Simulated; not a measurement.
# Zr2CrCl4, PBE +U with spin-orbit coupling: a self-consistent calculation at fixed positions

Program: an electronic-structure code (development build), plane waves with its own PAW datasets. The cell is a known structure type with other elements put in, then strained and with its atoms displaced. It was generated, and needn't be a real material.

## Input

Lengths are in Å, energies in eV and positions fractional. Keys for the starting density, mixing and convergence are left out.

```yaml
crystal:
  lattice:
    - [-0.036957, 4.804199, 0.110496]
    - [4.678658, -0.036957, -0.049528]
    - [2.396794, 2.214191, -7.180148]
  atoms:
    - { symbol: Zr, position: [0.33325, 0.396921, 0.311589] }
    - { symbol: Zr, position: [0.633438, 0.64508, 0.716151] }
    - { symbol: Cr, position: [0.947612, 0.000927, 0.045807], spin: 3, spin_axis: [0.3039, 0.28075, -0.9104] }
    - { symbol: Cl, position: [0.64677, 0.12357, 0.69226] }
    - { symbol: Cl, position: [0.176025, 0.643544, 0.682521] }
    - { symbol: Cl, position: [0.28612, 0.864727, 0.339215] }
    - { symbol: Cl, position: [0.850193, 0.367245, 0.333149] }
kpoints:
  mp_grid: { grid: [4, 4, 3], shift: [0.5, 0.0, 0.0] }
magnetization:
  noncollinear: true
  spin_orbit: true
scf:
  occupations: { method: fermi_dirac }
hamiltonian:
  pseudopotentials: { kind: paw_fr }
  xc: pbe
  hubbard:
    projectors: all-electron-ortho-atomic
    sites: [{ species: Cr, l: d, u: 3.18, j: 0.68 }]
basis:
  ecutwfc: 420
```

## Result

- Free energy: -16064.4093 eV per cell, -2294.9156 eV per atom (its zero depends on the PAW datasets)
- Energy extrapolated to zero smearing: -16064.3168 eV per cell
- Valence electrons: 66
- k-points at the start of the run: 48
- Spin: spinor wavefunctions
- Total spin moment of the cell: about (0.4, -0.3, -3.9) μB

Electrons near each atom are the smooth valence density's integral over a sphere (radii in Å: Zr 1.40, Cr 1.40, Cl 1.28). The spheres may overlap, only waves up to 11 Å⁻¹ are summed, and the values aren't ionic charges. The spin moments are the program's own, under a smooth weight round each atom that overlaps its neighbours', so an atom can show some of a neighbour's spin and they needn't add up to the total.

| Atom | Electrons | Spin moment (x, y, z), μB |
|---|---|---|
| Zr 1 | 10.34 | -0.31, 0.17, 0.33 |
| Zr 2 | 10.38 | 0.30, -0.15, 0.30 |
| Cr 3 | 12.72 | 0.33, -0.25, -3.96 |
| Cl 4 | 6.50 | 0.02, -0.01, 0.01 |
| Cl 5 | 6.44 | 0.02, -0.01, 0.00 |
| Cl 6 | 6.50 | -0.02, 0.01, 0.01 |
| Cl 7 | 6.44 | -0.01, 0.01, 0.00 |

Eigenvalues of the Hubbard occupation matrices (spin and orbital together):

- Cr 3 3d: 0.01 0.01 0.02 0.02 0.03 0.94 0.98 0.99 0.99 1.00

Long-wave Fourier components of the smooth valence density, as its integral over the cell times exp(-iG·r), in electrons:

| h k l | d, Å | Re | Im |
|---|---|---|---|
| 0 0 1 | 7.204 | -4.71 | -2.31 |
| 1 0 0 | 4.618 | 1.96 | 1.29 |
| 1 0 1 | 4.492 | 0.27 | -1.13 |
| 0 1 1 | 4.476 | 2.90 | -1.48 |
| 0 1 0 | 4.422 | 0.02 | 2.02 |
| 0 0 2 | 3.602 | -12.9 | -2.13 |
| 1 0 -1 | 3.476 | 20.8 | 11.3 |
| 0 1 2 | 3.386 | 21.1 | -9.39 |
| 1 -1 0 | 3.375 | 6.80 | 5.62 |
| 1 1 1 | 3.325 | 7.38 | -0.99 |
| 1 0 2 | 3.319 | 22.1 | -1.65 |
| 0 1 -1 | 3.317 | 21.4 | 1.30 |
| 1 -1 -1 | 3.113 | 12.0 | 5.24 |
| 1 1 0 | 3.039 | 12.0 | 3.45 |

This state isn't known to be the ground state.
